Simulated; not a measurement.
# Eu8Er4, PBE: a self-consistent calculation at fixed positions

Program: an electronic-structure code (development build), plane waves with its own PAW datasets. The cell is a known structure type with other elements put in, at an estimated volume. It was generated, and needn't be a real material.

## Input

Lengths are in Å, energies in eV and positions fractional. Keys for the starting density, mixing and convergence are left out.

```yaml
crystal:
  lattice:
    - [8.123283, 0.0, 0.0]
    - [0.0, 5.241061, 0.0]
    - [0.0, 0.0, 9.720274]
  atoms:
    - { symbol: Eu, position: [0.0196, 0.25, 0.6863] }
    - { symbol: Eu, position: [0.4804, 0.75, 0.1863] }
    - { symbol: Eu, position: [0.5196, 0.25, 0.8137] }
    - { symbol: Eu, position: [0.9804, 0.75, 0.3137] }
    - { symbol: Er, position: [0.247, 0.25, 0.404] }
    - { symbol: Er, position: [0.253, 0.75, 0.904] }
    - { symbol: Er, position: [0.747, 0.25, 0.096] }
    - { symbol: Er, position: [0.753, 0.75, 0.596] }
    - { symbol: Eu, position: [0.1545, 0.25, 0.0791] }
    - { symbol: Eu, position: [0.3455, 0.75, 0.5791] }
    - { symbol: Eu, position: [0.6545, 0.25, 0.4209] }
    - { symbol: Eu, position: [0.8455, 0.75, 0.9209] }
kpoints:
  mp_grid: { grid: [3, 4, 2], shift: [0.5, 0.0, 0.5] }
magnetization:
  spin_polarized: false
scf:
  occupations: { method: fermi_dirac }
  lower_state_search: "off"
hamiltonian:
  pseudopotentials: { kind: paw }
  xc: pbe
basis:
  ecutwfc: 420
```

## Result

- Free energy: -118420.6968 eV per cell, -9868.3914 eV per atom (its zero depends on the PAW datasets)
- Energy extrapolated to zero smearing: -118416.4465 eV per cell
- Valence electrons: 224
- k-points at the start of the run: 6
- Spin: not polarised

Electrons near each atom are the smooth valence density's integral over a sphere (radii in Å: Eu 1.40, Er 1.40). The spheres may overlap, only waves up to 11 Å⁻¹ are summed, and the values aren't ionic charges.

| Atom | Electrons |
|---|---|
| Eu 1 | 14.71 |
| Eu 2 | 14.71 |
| Eu 3 | 14.71 |
| Eu 4 | 14.71 |
| Er 5 | 20.09 |
| Er 6 | 20.09 |
| Er 7 | 20.09 |
| Er 8 | 20.09 |
| Eu 9 | 14.82 |
| Eu 10 | 14.82 |
| Eu 11 | 14.82 |
| Eu 12 | 14.82 |

Long-wave Fourier components of the smooth valence density, as its integral over the cell times exp(-iG·r), in electrons:

| h k l | d, Å | Re | Im |
|---|---|---|---|
| 1 0 1 | 6.233 | 5.18 | 0.00 |
| 1 0 -1 | 6.233 | 5.18 | 0.00 |
| 0 0 2 | 4.860 | 18.2 | 0.00 |
| 0 1 1 | 4.613 | -17.9 | 0.00 |
| 0 1 -1 | 4.613 | 17.9 | 0.00 |
| 1 0 2 | 4.171 | 26.4 | 0.00 |
| 1 0 -2 | 4.171 | -26.4 | 0.00 |
| 2 0 0 | 4.062 | -39.0 | 0.00 |
| 1 1 1 | 4.011 | 23.6 | 0.00 |
| 1 1 -1 | 4.011 | 23.6 | 0.00 |
| 1 -1 1 | 4.011 | -23.6 | 0.00 |
| 1 -1 -1 | 4.011 | -23.6 | 0.00 |
| 2 0 1 | 3.748 | -11.4 | 0.00 |
| 2 0 -1 | 3.748 | 11.4 | 0.00 |

This state isn't known to be the ground state.
